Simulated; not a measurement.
# BClRb2F6, PBE: a self-consistent calculation at fixed positions

Program: an electronic-structure code (development build), plane waves with its own PAW datasets. The cell is a known structure type with other elements put in, then strained and with its atoms displaced. It was generated, and needn't be a real material.

## Input

Lengths are in Å, energies in eV and positions fractional. Keys for the starting density, mixing and convergence are left out.

```yaml
crystal:
  lattice:
    - [-0.034609, 6.249819, 0.117277]
    - [6.038419, -0.034609, -0.022678]
    - [3.017976, 3.024495, -4.069386]
  atoms:
    - { symbol: B, position: [0.990122, 0.00441, 0.024701] }
    - { symbol: Cl, position: [0.487151, 0.494582, 0.987465] }
    - { symbol: Rb, position: [0.76384, 0.206717, 0.495417] }
    - { symbol: Rb, position: [0.240552, 0.770945, 0.497043] }
    - { symbol: F, position: [0.24392, 0.772078, 0.026344] }
    - { symbol: F, position: [0.81545, 0.755224, 0.979763] }
    - { symbol: F, position: [0.758234, 0.207533, 0.949905] }
    - { symbol: F, position: [0.194803, 0.273754, 0.978751] }
    - { symbol: F, position: [0.250427, 0.258788, 0.541581] }
    - { symbol: F, position: [0.790012, 0.771281, 0.440328] }
kpoints:
  mp_grid: { grid: [4, 4, 5], shift: [0.5, 0.0, 0.5] }
magnetization:
  spin_polarized: false
scf:
  occupations: { method: fermi_dirac }
  lower_state_search: "off"
hamiltonian:
  pseudopotentials: { kind: paw }
  xc: pbe
basis:
  ecutwfc: 420
```

## Result

- Free energy: -12618.6624 eV per cell, -1261.8662 eV per atom (its zero depends on the PAW datasets)
- Energy extrapolated to zero smearing: -12618.5571 eV per cell
- Valence electrons: 70
- k-points at the start of the run: 40
- Spin: not polarised

Electrons near each atom are the smooth valence density's integral over a sphere (radii in Å: B 1.15, Cl 1.28, Rb 1.40, F 0.96). The spheres may overlap, only waves up to 11 Å⁻¹ are summed, and the values aren't ionic charges.

| Atom | Electrons |
|---|---|
| B 1 | 2.10 |
| Cl 2 | 5.87 |
| Rb 3 | 7.48 |
| Rb 4 | 7.48 |
| F 5 | 6.57 |
| F 6 | 6.59 |
| F 7 | 6.59 |
| F 8 | 6.61 |
| F 9 | 6.57 |
| F 10 | 6.64 |

Long-wave Fourier components of the smooth valence density, as its integral over the cell times exp(-iG·r), in electrons:

| h k l | d, Å | Re | Im |
|---|---|---|---|
| 1 0 0 | 5.071 | 4.51 | -0.68 |
| 0 1 1 | 4.885 | 2.29 | -0.45 |
| 1 0 1 | 4.884 | 0.56 | -0.76 |
| 0 1 0 | 4.851 | 1.53 | 0.15 |
| 1 -1 0 | 4.365 | 6.66 | 2.44 |
| 1 1 1 | 4.317 | 6.30 | -0.80 |
| 0 0 1 | 4.114 | 7.27 | 1.70 |
| 2 0 1 | 3.123 | 4.95 | -2.59 |
| 1 -1 -1 | 3.044 | 2.84 | 0.82 |
| 0 2 1 | 3.019 | 2.92 | -1.04 |
| 1 1 0 | 3.011 | 2.57 | 5.15 |
| 1 1 2 | 2.947 | 0.89 | 2.91 |
| 1 -1 1 | 2.947 | 0.28 | 1.40 |
| 2 -1 0 | 2.670 | 2.04 | 0.12 |

This state isn't known to be the ground state.
